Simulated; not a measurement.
# Yb2N2, r2SCAN +U: a self-consistent calculation at fixed positions

Program: an electronic-structure code (development build), plane waves with its own PAW datasets. The cell matches entry 9008771 of the Crystallography Open Database, at 1.017 times its volume per atom.

## Input

Lengths are in Å, energies in eV and positions fractional. Keys for the starting density, mixing and convergence are left out.

```yaml
crystal:
  lattice:
    - [2.405938, 4.811876, 2.405938]
    - [2.405938, 0.0, 2.405938]
    - [-2.405938, 0.0, 2.405938]
  atoms:
    - { symbol: Yb, position: [0.0, 0.0, 0.0] }
    - { symbol: Yb, position: [0.5, 0.0, 0.5] }
    - { symbol: "N", position: [0.0, 0.5, 0.5] }
    - { symbol: "N", position: [0.5, 0.5, 0.0] }
kpoints:
  mp_grid: { grid: [4, 6, 5], shift: [0.0, 0.5, 0.0] }
magnetization:
  spin_polarized: true
scf:
  occupations: { method: fermi_dirac }
hamiltonian:
  pseudopotentials: { kind: paw }
  xc: r2scan
  hubbard:
    projectors: all-electron-ortho-atomic
    sites: [{ species: Yb, l: f, u: 3.31, j: 0.98 }]
    double_counting: amf
basis:
  ecutwfc: 500
```

## Result

- Free energy: -28389.2102 eV per cell, -7097.3025 eV per atom (its zero depends on the PAW datasets)
- Energy extrapolated to zero smearing: -28389.2096 eV per cell
- Valence electrons: 58
- k-points at the start of the run: 60 (the crystal's symmetry wasn't imposed)
- Spin: collinear
- Total spin moment of the cell: about -2.0 μB

Electrons near each atom are the smooth valence density's integral over a sphere (radii in Å: Yb 1.40, N 1.02). The spheres may overlap, only waves up to 11 Å⁻¹ are summed, and the values aren't ionic charges. The spin moments are the program's own, from other spheres that don't overlap.

| Atom | Electrons | Spin moment, μB |
|---|---|---|
| Yb 1 | 22.06 | -0.98 |
| Yb 2 | 22.06 | -0.98 |
| N 3 | 4.90 | -0.01 |
| N 4 | 4.90 | -0.01 |

Long-wave Fourier components of the smooth valence density, as its integral over the cell times exp(-iG·r), in electrons:

| h k l | d, Å | Re | Im |
|---|---|---|---|
| 0 1 0 | 2.778 | 24.4 | 0.00 |
| 1 0 1 | 2.778 | 24.4 | 0.00 |
| 1 0 -1 | 2.778 | 24.4 | 0.00 |
| 2 1 0 | 2.778 | 24.4 | 0.00 |
| 1 1 1 | 2.406 | 33.5 | 0.00 |
| 1 1 -1 | 2.406 | 33.5 | 0.00 |
| 2 0 0 | 2.406 | 33.5 | 0.00 |
| 3 1 1 | 1.701 | 22.0 | 0.00 |
| 3 1 -1 | 1.701 | 22.0 | 0.00 |
| 0 0 2 | 1.701 | 22.0 | 0.00 |
| 1 -1 1 | 1.701 | 22.0 | 0.00 |
| 1 -1 -1 | 1.701 | 22.0 | 0.00 |
| 2 2 0 | 1.701 | 21.9 | 0.00 |
| 1 0 2 | 1.604 | -0.04 | 0.00 |

This state isn't known to be the ground state.
